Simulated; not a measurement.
# Ni2Sb2Se2, PBE +U: a self-consistent calculation at fixed positions

Program: an electronic-structure code (development build), plane waves with its own PAW datasets. The cell is a known structure type with other elements put in, then strained and with its atoms displaced. It was generated, and needn't be a real material.

## Input

Lengths are in Å, energies in eV and positions fractional. Keys for the starting density, mixing and convergence are left out.

```yaml
crystal:
  lattice:
    - [4.776579, -0.141897, 0.094592]
    - [-0.170405, 6.086437, 0.014041]
    - [0.070037, 0.008657, 3.532039]
  atoms:
    - { symbol: Ni, position: [0.290216, 0.017186, 0.014831], spin: 2, spin_axis: [0.45749, -0.01092, 0.88915] }
    - { symbol: Ni, position: [0.713085, 0.482256, 0.488522], spin: 2, spin_axis: [0.43614, -0.01572, -0.89974] }
    - { symbol: Sb, position: [0.034333, 0.370985, 0.024736] }
    - { symbol: Sb, position: [0.949319, 0.864223, 0.516034] }
    - { symbol: Se, position: [0.474365, 0.61642, 0.006122] }
    - { symbol: Se, position: [0.534608, 0.149283, 0.506756] }
kpoints:
  mp_grid: { grid: [4, 3, 5], shift: [0.5, 0.5, 0.0] }
magnetization:
  noncollinear: true
  spin_orbit: false
scf:
  occupations: { method: fermi_dirac, width: 0.0246 }
hamiltonian:
  pseudopotentials: { kind: paw }
  xc: pbe
  hubbard:
    projectors: all-electron-ortho-atomic
    sites: [{ species: Ni, l: d, u_eff: 5.36 }]
basis:
  ecutwfc: 420
```

## Result

- Free energy: -35581.8504 eV per cell, -5930.3084 eV per atom (its zero depends on the PAW datasets)
- Energy extrapolated to zero smearing: -35581.8465 eV per cell
- Valence electrons: 98
- k-points at the start of the run: 60
- Spin: spinor wavefunctions
- Total spin moment of the cell: about (0.2, 0.0, 0.3) μB

Electrons near each atom are the smooth valence density's integral over a sphere (radii in Å: Ni 1.38, Sb 1.40, Se 1.40). The spheres may overlap, only waves up to 11 Å⁻¹ are summed, and the values aren't ionic charges. The spin moments are the program's own, under a smooth weight round each atom that overlaps its neighbours', so an atom can show some of a neighbour's spin and they needn't add up to the total.

| Atom | Electrons | Spin moment (x, y, z), μB |
|---|---|---|
| Ni 1 | 18.26 | 0.11, 0.00, 0.16 |
| Ni 2 | 18.63 | 0.04, 0.00, 0.06 |
| Sb 3 | 13.32 | 0.01, 0.00, 0.01 |
| Sb 4 | 13.18 | 0.01, 0.00, 0.01 |
| Se 5 | 15.32 | 0.02, 0.00, 0.02 |
| Se 6 | 15.50 | 0.02, 0.00, 0.03 |

Eigenvalues of the Hubbard occupation matrices (spin and orbital together):

- Ni 1 3d: 0.75 0.80 0.83 0.89 0.95 0.96 0.96 0.96 0.96 0.97
- Ni 2 3d: 0.78 0.82 0.83 0.85 0.95 0.95 0.96 0.96 0.96 0.96

Long-wave Fourier components of the smooth valence density, as its integral over the cell times exp(-iG·r), in electrons:

| h k l | d, Å | Re | Im |
|---|---|---|---|
| 0 1 0 | 6.079 | -2.57 | -5.28 |
| 1 0 0 | 4.768 | -11.4 | 1.98 |
| 1 -1 0 | 3.861 | 1.71 | -24.9 |
| 1 1 0 | 3.650 | 0.60 | -19.7 |
| 0 0 1 | 3.530 | -0.06 | -2.93 |
| 0 1 1 | 3.061 | -0.48 | 4.92 |
| 0 1 -1 | 3.044 | 2.09 | 1.21 |
| 0 2 0 | 3.039 | 23.2 | -3.48 |
| 1 0 1 | 2.893 | -1.18 | -34.5 |
| 1 0 -1 | 2.784 | 0.74 | -33.8 |
| 1 -1 1 | 2.643 | -0.51 | 25.9 |
| 1 -2 0 | 2.633 | 0.26 | -35.1 |
| 1 1 1 | 2.582 | -9.77 | -24.5 |
| 1 -1 -1 | 2.570 | -0.25 | 23.7 |

This state isn't known to be the ground state.
